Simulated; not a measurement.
# SnAs2S6Ba2, a composed functional: a self-consistent calculation at fixed positions

Program: an electronic-structure code (development build), plane waves with its own PAW datasets. The cell is a known structure type with other elements put in, then strained and with its atoms displaced. It was generated, and needn't be a real material.

## Input

Lengths are in Å, energies in eV and positions fractional. Keys for the starting density, mixing and convergence are left out.

```yaml
crystal:
  lattice:
    - [3.330849, 5.919064, 0.038945]
    - [-3.156508, 5.818409, 0.055571]
    - [-0.017832, 0.058525, 7.168383]
  atoms:
    - { symbol: Sn, position: [0.998608, 0.999021, 0.019029] }
    - { symbol: As, position: [0.354948, 0.331526, 0.025519] }
    - { symbol: As, position: [0.642542, 0.68425, 0.920037] }
    - { symbol: S, position: [0.150609, 0.211964, 0.231307] }
    - { symbol: S, position: [0.697388, 0.060141, 0.216961] }
    - { symbol: S, position: [0.239886, 0.661767, 0.200922] }
    - { symbol: S, position: [0.857956, 0.785716, 0.746578] }
    - { symbol: S, position: [0.352302, 0.87924, 0.794818] }
    - { symbol: S, position: [0.786104, 0.363516, 0.734674] }
    - { symbol: Ba, position: [0.358963, 0.319513, 0.591776] }
    - { symbol: Ba, position: [0.649956, 0.695601, 0.409138] }
kpoints:
  mp_grid: { grid: [3, 3, 3], shift: [0.5, 0.5, 0.5] }
magnetization:
  spin_polarized: false
scf:
  occupations: { method: fermi_dirac }
  lower_state_search: "off"
hamiltonian:
  pseudopotentials: { kind: paw }
  xc: { exchange: { slater: 0.78, b88: 0.22 }, correlation: lyp }
basis:
  ecutwfc: 420
```

## Result

- Free energy: -32132.4126 eV per cell, -2921.1284 eV per atom (its zero depends on the PAW datasets)
- Energy extrapolated to zero smearing: -32132.3548 eV per cell
- Valence electrons: 100
- k-points at the start of the run: 14
- Spin: not polarised

Electrons near each atom are the smooth valence density's integral over a sphere (radii in Å: Sn 1.40, As 1.40, S 1.32, Ba 1.40). The spheres may overlap, only waves up to 11 Å⁻¹ are summed, and the values aren't ionic charges.

| Atom | Electrons |
|---|---|
| Sn 1 | 12.48 |
| As 2 | 13.98 |
| As 3 | 14.72 |
| S 4 | 5.24 |
| S 5 | 5.39 |
| S 6 | 5.42 |
| S 7 | 5.33 |
| S 8 | 5.77 |
| S 9 | 5.34 |
| Ba 10 | 7.35 |
| Ba 11 | 7.39 |

Long-wave Fourier components of the smooth valence density, as its integral over the cell times exp(-iG·r), in electrons:

| h k l | d, Å | Re | Im |
|---|---|---|---|
| 0 0 1 | 7.168 | 28.7 | 3.19 |
| 1 1 0 | 5.866 | -5.23 | 0.16 |
| 1 0 0 | 5.750 | -10.3 | 0.81 |
| 0 1 0 | 5.604 | -0.84 | 2.88 |
| 1 1 1 | 4.576 | 15.5 | -1.45 |
| 1 1 -1 | 4.504 | -2.28 | 4.89 |
| 1 0 1 | 4.492 | -6.99 | -7.58 |
| 1 0 -1 | 4.478 | 10.3 | 0.51 |
| 0 1 1 | 4.442 | -1.69 | -4.04 |
| 0 1 -1 | 4.388 | 12.2 | 4.96 |
| 0 0 2 | 3.584 | 10.2 | 0.55 |
| 2 1 0 | 3.395 | 30.8 | -1.48 |
| 1 2 0 | 3.305 | 30.0 | -0.40 |
| 1 -1 0 | 3.243 | 31.9 | 2.97 |

This state isn't known to be the ground state.
